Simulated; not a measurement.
# La2Br2, PBE: a self-consistent calculation at fixed positions

Program: an electronic-structure code (development build), plane waves with its own PAW datasets. The cell is a known structure type with other elements put in, at an estimated volume. It was generated, and needn't be a real material.

## Input

Lengths are in Å, energies in eV and positions fractional. Keys for the starting density, mixing and convergence are left out.

```yaml
crystal:
  lattice:
    - [4.194326, 0.0, 0.0]
    - [-2.097163, 3.632397, 0.0]
    - [-2.097163, 1.210799, 9.404334]
  atoms:
    - { symbol: La, position: [0.22101, 0.77899, 0.66303] }
    - { symbol: La, position: [0.77899, 0.22101, 0.33697] }
    - { symbol: Br, position: [0.3843, 0.6157, 0.1529] }
    - { symbol: Br, position: [0.6157, 0.3843, 0.8471] }
kpoints:
  mp_grid: { grid: [5, 5, 2], shift: [0.5, 0.5, 0.0] }
magnetization:
  spin_polarized: false
scf:
  occupations: { method: fermi_dirac }
  lower_state_search: "off"
hamiltonian:
  pseudopotentials: { kind: paw }
  xc: pbe
basis:
  ecutwfc: 420
```

## Result

- Free energy: -18071.2739 eV per cell, -4517.8185 eV per atom (its zero depends on the PAW datasets)
- Energy extrapolated to zero smearing: -18071.1711 eV per cell
- Valence electrons: 36
- k-points at the start of the run: 18
- Spin: not polarised

Electrons near each atom are the smooth valence density's integral over a sphere (radii in Å: La 1.40, Br 1.40). The spheres may overlap, only waves up to 11 Å⁻¹ are summed, and the values aren't ionic charges.

| Atom | Electrons |
|---|---|
| La 1 | 8.18 |
| La 2 | 8.18 |
| Br 3 | 6.15 |
| Br 4 | 6.15 |

Long-wave Fourier components of the smooth valence density, as its integral over the cell times exp(-iG·r), in electrons:

| h k l | d, Å | Re | Im |
|---|---|---|---|
| 0 0 1 | 9.404 | -2.83 | 0.00 |
| 0 0 2 | 4.702 | -9.50 | 0.00 |
| 1 0 0 | 3.603 | -3.83 | 0.00 |
| 1 -1 -1 | 3.603 | -3.83 | 0.00 |
| 0 1 0 | 3.603 | -3.83 | 0.00 |
| 0 1 1 | 3.518 | -8.46 | 0.00 |
| 1 0 -1 | 3.518 | -8.46 | 0.00 |
| 1 -1 0 | 3.518 | -8.46 | 0.00 |
| 1 0 1 | 3.229 | 0.35 | 0.00 |
| 1 -1 -2 | 3.229 | 0.35 | 0.00 |
| 0 1 -1 | 3.229 | 0.35 | 0.00 |
| 0 0 3 | 3.135 | 2.54 | 0.00 |
| 0 1 2 | 3.054 | 11.6 | 0.00 |
| 1 0 -2 | 3.054 | 11.6 | 0.00 |

This state isn't known to be the ground state.
